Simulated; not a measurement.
# P2Dy2Ag2, r2SCAN: a self-consistent calculation at fixed positions

Program: an electronic-structure code (development build), plane waves with its own PAW datasets. The cell is a known structure type with other elements put in, then strained and with its atoms displaced. It was generated, and needn't be a real material.

## Input

Lengths are in Å, energies in eV and positions fractional. Keys for the starting density, mixing and convergence are left out.

```yaml
crystal:
  lattice:
    - [4.345676, 0.000896, -0.02484]
    - [-2.172062, 3.760738, 0.014483]
    - [-0.046367, 0.004447, 8.17085]
  atoms:
    - { symbol: P, position: [0.369236, 0.666881, 0.277613] }
    - { symbol: P, position: [0.55252, 0.278472, 0.764722] }
    - { symbol: Dy, position: [0.090606, 0.054036, 0.996265], spin: 5.0 }
    - { symbol: Dy, position: [0.008607, 0.965357, 0.502396], spin: 5.0 }
    - { symbol: Ag, position: [0.299306, 0.746486, 0.784737] }
    - { symbol: Ag, position: [0.695017, 0.382441, 0.235513] }
kpoints:
  mp_grid: { grid: [5, 5, 3], shift: [0.0, 0.5, 0.0] }
magnetization:
  spin_polarized: true
scf:
  occupations: { method: fermi_dirac }
hamiltonian:
  pseudopotentials: { kind: paw }
  xc: r2scan
basis:
  ecutwfc: 500
```

## Result

- Free energy: -37965.1051 eV per cell, -6327.5175 eV per atom (its zero depends on the PAW datasets)
- Energy extrapolated to zero smearing: -37964.9657 eV per cell
- Valence electrons: 88
- k-points at the start of the run: 38
- Spin: collinear
- Total spin moment of the cell: about 9.1 μB

Electrons near each atom are the smooth valence density's integral over a sphere (radii in Å: P 1.39, Dy 1.40, Ag 1.40). The spheres may overlap, only waves up to 11 Å⁻¹ are summed, and the values aren't ionic charges. The spin moments are the program's own, from other spheres that don't overlap.

| Atom | Electrons | Spin moment, μB |
|---|---|---|
| P 1 | 4.60 | -0.03 |
| P 2 | 5.20 | -0.02 |
| Dy 3 | 17.92 | 4.50 |
| Dy 4 | 17.76 | 4.47 |
| Ag 5 | 18.59 | -0.01 |
| Ag 6 | 18.29 | -0.01 |

Long-wave Fourier components of the smooth valence density, as its integral over the cell times exp(-iG·r), in electrons:

| h k l | d, Å | Re | Im |
|---|---|---|---|
| 0 0 1 | 8.170 | 5.16 | 0.40 |
| 0 0 2 | 4.085 | -3.92 | 5.49 |
| 1 0 0 | 3.763 | 12.9 | -9.92 |
| 1 -1 0 | 3.762 | 7.63 | -16.1 |
| 0 1 0 | 3.761 | 14.9 | 2.66 |
| 1 -1 -1 | 3.431 | 9.23 | 6.31 |
| 1 0 -1 | 3.430 | -26.9 | -8.37 |
| 0 1 1 | 3.418 | -19.5 | 5.12 |
| 0 1 -1 | 3.415 | 16.9 | -17.1 |
| 1 0 1 | 3.406 | 20.0 | -7.58 |
| 1 -1 1 | 3.404 | -15.3 | -6.82 |
| 1 -1 -2 | 2.782 | 42.2 | 5.46 |
| 1 0 -2 | 2.781 | 24.1 | -5.96 |
| 0 1 2 | 2.768 | 26.2 | -2.60 |

This state isn't known to be the ground state. An open f shell has many self-consistent states, and a run often ends in a higher one.
